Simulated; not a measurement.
# Sr4Pb2Ir4, r2SCAN: a self-consistent calculation at fixed positions

Program: an electronic-structure code (development build), plane waves with its own PAW datasets. The cell is a known structure type with other elements put in, then strained and with its atoms displaced. It was generated, and needn't be a real material.

## Input

Lengths are in Å, energies in eV and positions fractional. Keys for the starting density, mixing and convergence are left out.

```yaml
crystal:
  lattice:
    - [8.123205, 0.00059, -0.000282]
    - [0.00059, 8.122159, 0.000179]
    - [-0.000132, 8.3e-05, 3.785652]
  atoms:
    - { symbol: Sr, position: [0.177807, 0.692222, 0.529903] }
    - { symbol: Sr, position: [0.310663, 0.158884, 0.506643] }
    - { symbol: Sr, position: [0.81761, 0.315797, 0.50561] }
    - { symbol: Sr, position: [0.678395, 0.830722, 0.488268] }
    - { symbol: Pb, position: [0.997455, 0.992558, 0.9915] }
    - { symbol: Pb, position: [0.502735, 0.487315, 0.988617] }
    - { symbol: Ir, position: [0.378475, 0.8816, 0.002645] }
    - { symbol: Ir, position: [0.120097, 0.3748, 0.989602] }
    - { symbol: Ir, position: [0.626255, 0.142892, 0.008299] }
    - { symbol: Ir, position: [0.885738, 0.636547, 0.979539] }
kpoints:
  mp_grid: { grid: [3, 3, 5], shift: [0.5, 0.5, 0.0] }
magnetization:
  spin_polarized: false
scf:
  occupations: { method: methfessel_paxton, width: 0.0559 }
  lower_state_search: "off"
hamiltonian:
  pseudopotentials: { kind: paw }
  xc: r2scan
basis:
  ecutwfc: 500
```

## Result

- Free energy: -85855.8688 eV per cell, -8585.5869 eV per atom (its zero depends on the PAW datasets)
- Energy extrapolated to zero smearing: -85855.8683 eV per cell
- Valence electrons: 136
- k-points at the start of the run: 23
- Spin: not polarised

Electrons near each atom are the smooth valence density's integral over a sphere (radii in Å: Sr 1.40, Pb 1.40, Ir 1.40). The spheres may overlap, only waves up to 11 Å⁻¹ are summed, and the values aren't ionic charges.

| Atom | Electrons |
|---|---|
| Sr 1 | 8.19 |
| Sr 2 | 8.19 |
| Sr 3 | 8.22 |
| Sr 4 | 8.16 |
| Pb 5 | 12.03 |
| Pb 6 | 11.98 |
| Ir 7 | 15.92 |
| Ir 8 | 15.81 |
| Ir 9 | 15.92 |
| Ir 10 | 15.85 |

Long-wave Fourier components of the smooth valence density, as its integral over the cell times exp(-iG·r), in electrons:

| h k l | d, Å | Re | Im |
|---|---|---|---|
| 1 0 0 | 8.123 | 1.29 | 0.18 |
| 0 1 0 | 8.122 | 2.40 | -0.85 |
| 1 1 0 | 5.744 | -10.3 | 1.79 |
| 1 -1 0 | 5.743 | -13.3 | -3.91 |
| 2 0 0 | 4.062 | 5.67 | -0.89 |
| 0 2 0 | 4.061 | 0.58 | 2.89 |
| 0 0 1 | 3.786 | 43.2 | 3.80 |
| 2 1 0 | 3.633 | -21.8 | 3.90 |
| 1 2 0 | 3.633 | 14.4 | -4.97 |
| 2 -1 0 | 3.632 | 16.8 | 1.01 |
| 1 -2 0 | 3.632 | -17.2 | -2.33 |
| 1 0 -1 | 3.431 | -0.73 | -2.47 |
| 0 1 1 | 3.431 | -2.49 | -3.77 |
| 1 0 1 | 3.431 | 1.51 | 2.80 |

This state isn't known to be the ground state.
